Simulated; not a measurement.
# Ga8Se8, PBE: a self-consistent calculation at fixed positions

Program: an electronic-structure code (development build), plane waves with its own PAW datasets. The cell is a slab in vacuum. It was generated, and needn't be a real material.

## Input

Lengths are in Å, energies in eV and positions fractional. Keys for the starting density, mixing and convergence are left out.

```yaml
crystal:
  lattice:
    - [6.584221, 0.0, 0.0]
    - [-0.445889, -4.558353, 0.0]
    - [0.0, 0.0, 30.66800472]
  atoms:
    - { symbol: Ga, position: [0.693978, 0.860693, 0.5631872] }
    - { symbol: Ga, position: [0.342256, 0.653774, 0.3471484] }
    - { symbol: Ga, position: [0.365203, 0.146291, 0.43821146] }
    - { symbol: Ga, position: [0.695662, 0.368145, 0.65483886] }
    - { symbol: Se, position: [0.435139, 0.076236, 0.56134412] }
    - { symbol: Se, position: [0.59737, 0.444881, 0.34636658] }
    - { symbol: Se, position: [0.60745, 0.936387, 0.43872277] }
    - { symbol: Se, position: [0.456185, 0.587896, 0.65442491] }
    - { symbol: Se, position: [0.211573, 0.807493, 0.5239162] }
    - { symbol: Se, position: [0.795254, 0.702686, 0.30383972] }
    - { symbol: Se, position: [0.823028, 0.241519, 0.48019357] }
    - { symbol: Se, position: [0.246689, 0.323243, 0.69616028] }
    - { symbol: Ga, position: [0.087783, 0.496363, 0.56671061] }
    - { symbol: Ga, position: [0.955465, 0.026436, 0.34938016] }
    - { symbol: Ga, position: [0.954539, 0.51696, 0.43687374] }
    - { symbol: Ga, position: [0.077828, 0.015423, 0.65259372] }
kpoints:
  mp_grid: { grid: [3, 4, 1], shift: [0.0, 0.0, 0.0] }
magnetization:
  spin_polarized: false
scf:
  occupations: { method: fermi_dirac }
hamiltonian:
  pseudopotentials: { kind: paw }
  xc: pbe
basis:
  ecutwfc: 420
```

## Result

- Free energy: -74002.8563 eV per cell, -4625.1785 eV per atom (its zero depends on the PAW datasets)
- Energy extrapolated to zero smearing: -74002.7791 eV per cell
- Valence electrons: 232
- k-points at the start of the run: 7
- Spin: not polarised

Electrons near each atom are the smooth valence density's integral over a sphere (radii in Å: Ga 1.40, Se 1.40). The spheres may overlap, only waves up to 11 Å⁻¹ are summed, and the values aren't ionic charges.

| Atom | Electrons |
|---|---|
| Ga 1 | 12.15 |
| Ga 2 | 12.22 |
| Ga 3 | 12.40 |
| Ga 4 | 12.39 |
| Se 5 | 15.53 |
| Se 6 | 15.60 |
| Se 7 | 15.55 |
| Se 8 | 15.62 |
| Se 9 | 15.52 |
| Se 10 | 15.36 |
| Se 11 | 15.50 |
| Se 12 | 15.35 |
| Ga 13 | 12.15 |
| Ga 14 | 11.87 |
| Ga 15 | 12.30 |
| Ga 16 | 11.95 |

Long-wave Fourier components of the smooth valence density, as its integral over the cell times exp(-iG·r), in electrons:

| h k l | d, Å | Re | Im |
|---|---|---|---|
| 0 0 1 | 30.668 | -167 | 1.02 |
| 0 0 2 | 15.334 | 35.2 | -1.07 |
| 0 0 3 | 10.223 | 45.6 | 0.37 |
| 0 0 4 | 7.667 | -28.1 | -0.06 |
| 1 0 0 | 6.553 | -15.4 | 4.37 |
| 1 0 1 | 6.408 | 43.1 | -6.99 |
| 1 0 -1 | 6.408 | -21.5 | 0.77 |
| 0 0 5 | 6.134 | -28.7 | 0.75 |
| 1 0 2 | 6.026 | -27.6 | 3.03 |
| 1 0 -2 | 6.026 | 28.7 | -2.48 |
| 1 0 3 | 5.517 | -11.8 | 3.60 |
| 1 0 -3 | 5.517 | -12.2 | 0.44 |
| 0 0 6 | 5.111 | 42.2 | -1.60 |
| 1 0 4 | 4.981 | 24.6 | -5.13 |

This state isn't known to be the ground state.
